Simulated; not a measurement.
# F12Ag2Pd2, PBE: a self-consistent calculation at fixed positions

Program: an electronic-structure code (development build), plane waves with its own PAW datasets. The cell is a slab in vacuum. It was generated, and needn't be a real material.

## Input

Lengths are in Å, energies in eV and positions fractional. Keys for the starting density, mixing and convergence are left out.

```yaml
crystal:
  lattice:
    - [4.95366, 0.0, 0.0]
    - [-2.205071, -9.624922, 0.0]
    - [0.0, 0.0, 20.68302353]
  atoms:
    - { symbol: F, position: [0.953968, 0.186502, 0.57640305] }
    - { symbol: F, position: [0.157996, 0.918995, 0.59667076] }
    - { symbol: F, position: [0.845421, 0.379039, 0.47464218] }
    - { symbol: F, position: [0.788401, 0.668106, 0.48332131] }
    - { symbol: Ag, position: [0.294878, 0.522968, 0.4798602] }
    - { symbol: F, position: [0.395648, 0.419151, 0.56112286] }
    - { symbol: F, position: [0.235547, 0.640912, 0.40332925] }
    - { symbol: Ag, position: [0.581263, 0.061597, 0.58741887] }
    - { symbol: F, position: [0.37741, 0.369072, 0.4161329] }
    - { symbol: F, position: [0.226592, 0.672097, 0.54650257] }
    - { symbol: F, position: [0.892073, 0.140721, 0.43476105] }
    - { symbol: F, position: [0.711109, 0.893084, 0.52893067] }
    - { symbol: F, position: [0.431541, 0.159854, 0.48686043] }
    - { symbol: F, position: [0.175147, 0.881585, 0.46916344] }
    - { symbol: Pd, position: [0.635299, 0.252534, 0.42129259] }
    - { symbol: Pd, position: [0.981794, 0.789593, 0.54502606] }
kpoints:
  mp_grid: { grid: [4, 2, 1], shift: [0.0, 0.0, 0.0] }
magnetization:
  spin_polarized: false
scf:
  occupations: { method: fermi_dirac }
hamiltonian:
  pseudopotentials: { kind: paw }
  xc: pbe
basis:
  ecutwfc: 420
efield:
  axis: 3
  dipole_correction: true
```

## Result

- Free energy: -38806.5423 eV per cell, -2425.4089 eV per atom (its zero depends on the PAW datasets)
- Energy extrapolated to zero smearing: -38806.3629 eV per cell
- Valence electrons: 158
- k-points at the start of the run: 6
- Spin: not polarised

Electrons near each atom are the smooth valence density's integral over a sphere (radii in Å: F 0.96, Ag 1.40, Pd 1.40). The spheres may overlap, only waves up to 11 Å⁻¹ are summed, and the values aren't ionic charges.

| Atom | Electrons |
|---|---|
| F 1 | 6.57 |
| F 2 | 6.80 |
| F 3 | 6.68 |
| F 4 | 6.68 |
| Ag 5 | 17.91 |
| F 6 | 6.54 |
| F 7 | 6.55 |
| Ag 8 | 17.81 |
| F 9 | 6.69 |
| F 10 | 6.72 |
| F 11 | 6.63 |
| F 12 | 6.67 |
| F 13 | 6.66 |
| F 14 | 6.54 |
| Pd 15 | 17.99 |
| Pd 16 | 18.41 |

Long-wave Fourier components of the smooth valence density, as its integral over the cell times exp(-iG·r), in electrons:

| h k l | d, Å | Re | Im |
|---|---|---|---|
| 0 0 1 | 20.683 | -145 | 2.99 |
| 0 0 2 | 10.341 | 110 | -4.81 |
| 0 1 0 | 9.625 | 3.21 | -5.57 |
| 0 1 1 | 8.726 | -10.8 | 20.5 |
| 0 1 -1 | 8.726 | 8.90 | -14.3 |
| 0 1 2 | 7.046 | 13.3 | -25.5 |
| 0 1 -2 | 7.046 | -23.0 | 32.6 |
| 0 0 3 | 6.894 | -63.7 | 4.75 |
| 0 1 3 | 5.605 | -11.6 | 19.4 |
| 0 1 -3 | 5.605 | 35.7 | -43.7 |
| 0 0 4 | 5.171 | 18.7 | -2.77 |
| 1 0 0 | 4.829 | -5.93 | -6.05 |
| 0 2 0 | 4.812 | -9.05 | -5.49 |
| 1 -1 0 | 4.763 | -17.8 | -5.21 |

This state isn't known to be the ground state.
